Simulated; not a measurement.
# Pd5ZnSe, PBE: a self-consistent calculation at fixed positions

Program: an electronic-structure code (development build), plane waves with its own PAW datasets. The cell is strained, with displaced atoms. It was generated, and needn't be a real material.

## Input

Lengths are in Å, energies in eV and positions fractional. Keys for the starting density, mixing and convergence are left out.

```yaml
crystal:
  lattice:
    - [3.925877, -0.041686, -0.015349]
    - [-0.041686, 3.931526, 0.06805]
    - [-0.026959, 0.11952, 7.191746]
  atoms:
    - { symbol: Pd, position: [0.551841, 0.995713, 0.761389] }
    - { symbol: Pd, position: [0.991486, 0.543529, 0.667477] }
    - { symbol: Pd, position: [0.51845, 0.920899, 0.345246] }
    - { symbol: Pd, position: [0.929339, 0.472094, 0.307467] }
    - { symbol: Pd, position: [0.986249, 0.955965, 0.009359] }
    - { symbol: Zn, position: [0.4829, 0.51836, 0.000121] }
    - { symbol: Se, position: [0.051335, 0.009447, 0.516407] }
kpoints:
  mp_grid: { grid: [5, 5, 3], shift: [0.0, 0.0, 0.0] }
magnetization:
  spin_polarized: false
scf:
  occupations: { method: fermi_dirac }
  lower_state_search: "off"
hamiltonian:
  pseudopotentials: { kind: paw }
  xc: pbe
basis:
  ecutwfc: 420
```

## Result

- Free energy: -43651.8758 eV per cell, -6235.9823 eV per atom (its zero depends on the PAW datasets)
- Energy extrapolated to zero smearing: -43651.8419 eV per cell
- Valence electrons: 118
- k-points at the start of the run: 38
- Spin: not polarised

Electrons near each atom are the smooth valence density's integral over a sphere (radii in Å: Pd 1.40, Zn 1.40, Se 1.40). The spheres may overlap, only waves up to 11 Å⁻¹ are summed, and the values aren't ionic charges.

| Atom | Electrons |
|---|---|
| Pd 1 | 17.49 |
| Pd 2 | 17.73 |
| Pd 3 | 17.57 |
| Pd 4 | 17.52 |
| Pd 5 | 17.29 |
| Zn 6 | 11.23 |
| Se 7 | 16.06 |

Long-wave Fourier components of the smooth valence density, as its integral over the cell times exp(-iG·r), in electrons:

| h k l | d, Å | Re | Im |
|---|---|---|---|
| 0 0 1 | 7.189 | -9.15 | 2.26 |
| 0 1 0 | 3.929 | 15.2 | 12.5 |
| 1 0 0 | 3.925 | 15.5 | 8.93 |
| 0 0 2 | 3.594 | -0.39 | 7.52 |
| 0 1 1 | 3.498 | -3.20 | 6.02 |
| 1 0 -1 | 3.455 | -13.5 | 1.96 |
| 1 0 1 | 3.435 | -9.19 | 0.06 |
| 0 1 -1 | 3.400 | -2.86 | -4.13 |
| 1 -1 0 | 2.807 | -11.7 | 0.67 |
| 1 1 0 | 2.748 | -12.2 | -4.74 |
| 0 1 2 | 2.698 | 10.4 | 9.91 |
| 1 0 -2 | 2.660 | 17.7 | 6.60 |
| 1 0 2 | 2.641 | 8.36 | -27.3 |
| 1 -1 -1 | 2.641 | 19.0 | 3.34 |

This state isn't known to be the ground state.
